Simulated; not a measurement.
# As3K3S6, r2SCAN: a self-consistent calculation at fixed positions

Program: an electronic-structure code (development build), plane waves with its own PAW datasets. The cell is a slab in vacuum. It was generated, and needn't be a real material.

## Input

Lengths are in Å, energies in eV and positions fractional. Keys for the starting density, mixing and convergence are left out.

```yaml
crystal:
  lattice:
    - [7.497984, 0.0, 0.0]
    - [1.040685, -3.8239, 0.0]
    - [0.0, 0.0, 20.360239]
  atoms:
    - { symbol: As, position: [0.489247, 0.451861, 0.021849] }
    - { symbol: As, position: [0.415999, 0.977255, 0.190737] }
    - { symbol: As, position: [0.310503, 0.51692, 0.361137] }
    - { symbol: K, position: [0.939806, 0.687681, 0.106562] }
    - { symbol: K, position: [0.84713, 0.298318, 0.273414] }
    - { symbol: K, position: [0.772809, 0.792101, 0.443047] }
    - { symbol: S, position: [0.631504, 0.370516, 0.150351] }
    - { symbol: S, position: [0.54126, 0.881731, 0.316343] }
    - { symbol: S, position: [0.462165, 0.430603, 0.483781] }
    - { symbol: S, position: [0.261451, 0.054625, 0.066222] }
    - { symbol: S, position: [0.18739, 0.591289, 0.234903] }
    - { symbol: S, position: [0.075876, 0.13371, 0.408401] }
kpoints:
  mp_grid: { grid: [3, 5, 1], shift: [0.0, 0.5, 0.0] }
magnetization:
  spin_polarized: false
scf:
  occupations: { method: fermi_dirac }
  lower_state_search: "off"
hamiltonian:
  pseudopotentials: { kind: paw }
  xc: r2scan
basis:
  ecutwfc: 500
```

## Result

- Free energy: -24658.2384 eV per cell, -2054.8532 eV per atom (its zero depends on the PAW datasets)
- Energy extrapolated to zero smearing: -24658.0869 eV per cell
- Valence electrons: 108
- k-points at the start of the run: 8
- Spin: not polarised

Electrons near each atom are the smooth valence density's integral over a sphere (radii in Å: As 1.40, K 1.40, S 1.32). The spheres may overlap, only waves up to 11 Å⁻¹ are summed, and the values aren't ionic charges.

| Atom | Electrons |
|---|---|
| As 1 | 13.47 |
| As 2 | 13.54 |
| As 3 | 13.47 |
| K 4 | 7.85 |
| K 5 | 7.88 |
| K 6 | 7.87 |
| S 7 | 5.19 |
| S 8 | 5.18 |
| S 9 | 4.96 |
| S 10 | 5.08 |
| S 11 | 5.17 |
| S 12 | 5.10 |

Long-wave Fourier components of the smooth valence density, as the integral over the cell of the density times exp(-iG·r), in electrons:

| h k l | d, Å | Re | Im |
|---|---|---|---|
| 0 0 1 | 20.360 | 3.96 | -66.8 |
| 0 0 2 | 10.180 | 1.53 | 0.19 |
| 1 0 0 | 7.235 | -25.2 | -12.2 |
| 1 0 1 | 6.817 | -18.9 | 9.58 |
| 1 0 -1 | 6.817 | -0.16 | -12.3 |
| 0 0 3 | 6.787 | 4.32 | -19.6 |
| 1 0 2 | 5.897 | -2.32 | 7.85 |
| 1 0 -2 | 5.897 | -9.58 | -0.87 |
| 0 0 4 | 5.090 | 1.35 | 2.17 |
| 1 0 3 | 4.950 | -6.32 | -10.3 |
| 1 0 -3 | 4.950 | -2.27 | -7.01 |
| 1 0 4 | 4.163 | -12.9 | 4.95 |
| 1 0 -4 | 4.163 | -8.76 | 8.94 |
| 0 0 5 | 4.072 | 12.1 | -6.58 |

This state isn't known to be the ground state.
